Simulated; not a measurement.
# O6H6Er2, r2SCAN: a self-consistent calculation at fixed positions

Program: an electronic-structure code (development build), plane waves with its own PAW datasets. The cell is a known structure type with other elements put in, then strained and with its atoms displaced. It was generated, and needn't be a real material.

## Input

Lengths are in Å, energies in eV and positions fractional. Keys for the starting density, mixing and convergence are left out.

```yaml
crystal:
  lattice:
    - [6.228325, 0.008462, 0.014005]
    - [-3.106834, 5.271955, -0.030347]
    - [0.007927, -0.015259, 3.55573]
  atoms:
    - { symbol: O, position: [0.397421, 0.310509, 0.245996] }
    - { symbol: O, position: [0.084529, 0.393504, 0.753647] }
    - { symbol: O, position: [0.683356, 0.079083, 0.247197] }
    - { symbol: O, position: [0.605589, 0.691245, 0.749512] }
    - { symbol: O, position: [0.915383, 0.60766, 0.256487] }
    - { symbol: O, position: [0.313258, 0.914949, 0.755858] }
    - { symbol: H, position: [0.262214, 0.14835, 0.251612] }
    - { symbol: H, position: [0.118357, 0.267474, 0.756401] }
    - { symbol: H, position: [0.856161, 0.115425, 0.255015] }
    - { symbol: H, position: [0.736864, 0.854683, 0.749167] }
    - { symbol: H, position: [0.885289, 0.740078, 0.247811] }
    - { symbol: H, position: [0.145648, 0.885466, 0.748556] }
    - { symbol: Er, position: [0.339701, 0.668867, 0.249292] }
    - { symbol: Er, position: [0.66474, 0.333487, 0.747622] }
kpoints:
  mp_grid: { grid: [4, 4, 5], shift: [0.5, 0.5, 0.0] }
magnetization:
  spin_polarized: false
scf:
  occupations: { method: fermi_dirac }
  lower_state_search: standard
hamiltonian:
  pseudopotentials: { kind: paw }
  xc: r2scan
basis:
  ecutwfc: 500
```

## Result

- Free energy: -27711.2665 eV per cell, -1979.3762 eV per atom (its zero depends on the PAW datasets)
- Energy extrapolated to zero smearing: -27710.8740 eV per cell
- Valence electrons: 86
- k-points at the start of the run: 40
- Spin: not polarised

Electrons near each atom are the smooth valence density's integral over a sphere (radii in Å: O 0.95, H 0.66, Er 1.40). The spheres may overlap, only waves up to 11 Å⁻¹ are summed, and the values aren't ionic charges.

| Atom | Electrons |
|---|---|
| O 1 | 5.95 |
| O 2 | 5.96 |
| O 3 | 5.89 |
| O 4 | 5.95 |
| O 5 | 5.93 |
| O 6 | 5.90 |
| H 7 | 1.20 |
| H 8 | 1.28 |
| H 9 | 1.03 |
| H 10 | 1.21 |
| H 11 | 1.20 |
| H 12 | 1.07 |
| Er 13 | 19.88 |
| Er 14 | 19.87 |

Long-wave Fourier components of the smooth valence density, as its integral over the cell times exp(-iG·r), in electrons:

| h k l | d, Å | Re | Im |
|---|---|---|---|
| 1 0 0 | 5.370 | -21.3 | 0.29 |
| 1 -1 0 | 5.357 | -19.5 | 0.16 |
| 0 1 0 | 5.276 | -19.7 | 0.37 |
| 0 0 1 | 3.556 | 0.12 | 0.01 |
| 2 -1 0 | 3.114 | 18.8 | -0.47 |
| 1 1 0 | 3.066 | 17.8 | -0.50 |
| 1 -2 0 | 3.059 | 18.1 | 0.23 |
| 1 -1 1 | 2.974 | 16.9 | 0.13 |
| 1 0 -1 | 2.965 | 16.4 | -1.02 |
| 1 0 1 | 2.964 | -16.7 | -0.07 |
| 0 1 -1 | 2.961 | -16.9 | 0.22 |
| 1 -1 -1 | 2.951 | -16.9 | 0.62 |
| 0 1 1 | 2.937 | 17.4 | -0.29 |
| 2 0 0 | 2.685 | -12.9 | 0.17 |

This state isn't known to be the ground state.
